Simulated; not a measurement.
# Cd2Ru4O8, r2SCAN: a self-consistent calculation at fixed positions

Program: an electronic-structure code (development build), plane waves with its own PAW datasets. The cell is a known structure type with other elements put in, at an estimated volume. It was generated, and needn't be a real material.

## Input

Lengths are in Å, energies in eV and positions fractional. Keys for the starting density, mixing and convergence are left out.

```yaml
crystal:
  lattice:
    - [0.0, 4.40110153, 4.40110153]
    - [4.40110153, 0.0, 4.40110153]
    - [4.40110153, 4.40110153, 0.0]
  atoms:
    - { symbol: Cd, position: [0.0, 0.0, 0.0] }
    - { symbol: Cd, position: [0.25, 0.25, 0.25] }
    - { symbol: Ru, position: [0.625, 0.625, 0.625] }
    - { symbol: Ru, position: [0.125, 0.625, 0.625] }
    - { symbol: Ru, position: [0.625, 0.625, 0.125] }
    - { symbol: Ru, position: [0.625, 0.125, 0.625] }
    - { symbol: O, position: [0.3912, 0.3912, 0.3912] }
    - { symbol: O, position: [0.4236, 0.8588, 0.8588] }
    - { symbol: O, position: [0.3912, 0.3912, 0.8264] }
    - { symbol: O, position: [0.8588, 0.4236, 0.8588] }
    - { symbol: O, position: [0.8264, 0.3912, 0.3912] }
    - { symbol: O, position: [0.8588, 0.8588, 0.8588] }
    - { symbol: O, position: [0.3912, 0.8264, 0.3912] }
    - { symbol: O, position: [0.8588, 0.8588, 0.4236] }
kpoints:
  mp_grid: { grid: [4, 4, 4], shift: [0.0, 0.0, 0.0] }
magnetization:
  spin_polarized: false
scf:
  occupations: { method: fermi_dirac }
  lower_state_search: "off"
hamiltonian:
  pseudopotentials: { kind: paw }
  xc: r2scan
basis:
  ecutwfc: 500
```

## Result

- Free energy: -44640.2273 eV per cell, -3188.5877 eV per atom (its zero depends on the PAW datasets)
- Energy extrapolated to zero smearing: -44639.9137 eV per cell
- Valence electrons: 152
- k-points at the start of the run: 8
- Spin: not polarised

Electrons near each atom are the smooth valence density's integral over a sphere (radii in Å: Cd 1.40, Ru 1.40, O 0.95). The spheres may overlap, only waves up to 11 Å⁻¹ are summed, and the values aren't ionic charges.

| Atom | Electrons |
|---|---|
| Cd 1 | 18.83 |
| Cd 2 | 18.83 |
| Ru 3 | 15.40 |
| Ru 4 | 15.40 |
| Ru 5 | 15.40 |
| Ru 6 | 15.40 |
| O 7 | 5.73 |
| O 8 | 5.73 |
| O 9 | 5.73 |
| O 10 | 5.73 |
| O 11 | 5.73 |
| O 12 | 5.73 |
| O 13 | 5.73 |
| O 14 | 5.73 |

Long-wave Fourier components of the smooth valence density, as its integral over the cell times exp(-iG·r), in electrons:

| h k l | d, Å | Re | Im |
|---|---|---|---|
| 0 0 1 | 5.082 | -6.15 | 6.15 |
| 0 1 0 | 5.082 | -6.15 | 6.15 |
| 1 0 0 | 5.082 | -6.15 | 6.15 |
| 1 1 1 | 5.082 | -6.15 | -6.15 |
| 1 1 2 | 3.112 | 29.0 | 0.00 |
| 1 2 1 | 3.112 | 29.0 | 0.00 |
| 1 -1 0 | 3.112 | 29.0 | 0.00 |
| 2 1 1 | 3.112 | 29.0 | 0.00 |
| 0 1 -1 | 3.112 | 29.0 | 0.00 |
| 1 0 -1 | 3.112 | 29.0 | 0.00 |
| 0 1 2 | 2.654 | 23.2 | 23.2 |
| 0 2 1 | 2.654 | 23.2 | 23.2 |
| 1 0 2 | 2.654 | 23.2 | 23.2 |
| 1 1 -1 | 2.654 | 23.2 | -23.2 |

This state isn't known to be the ground state.
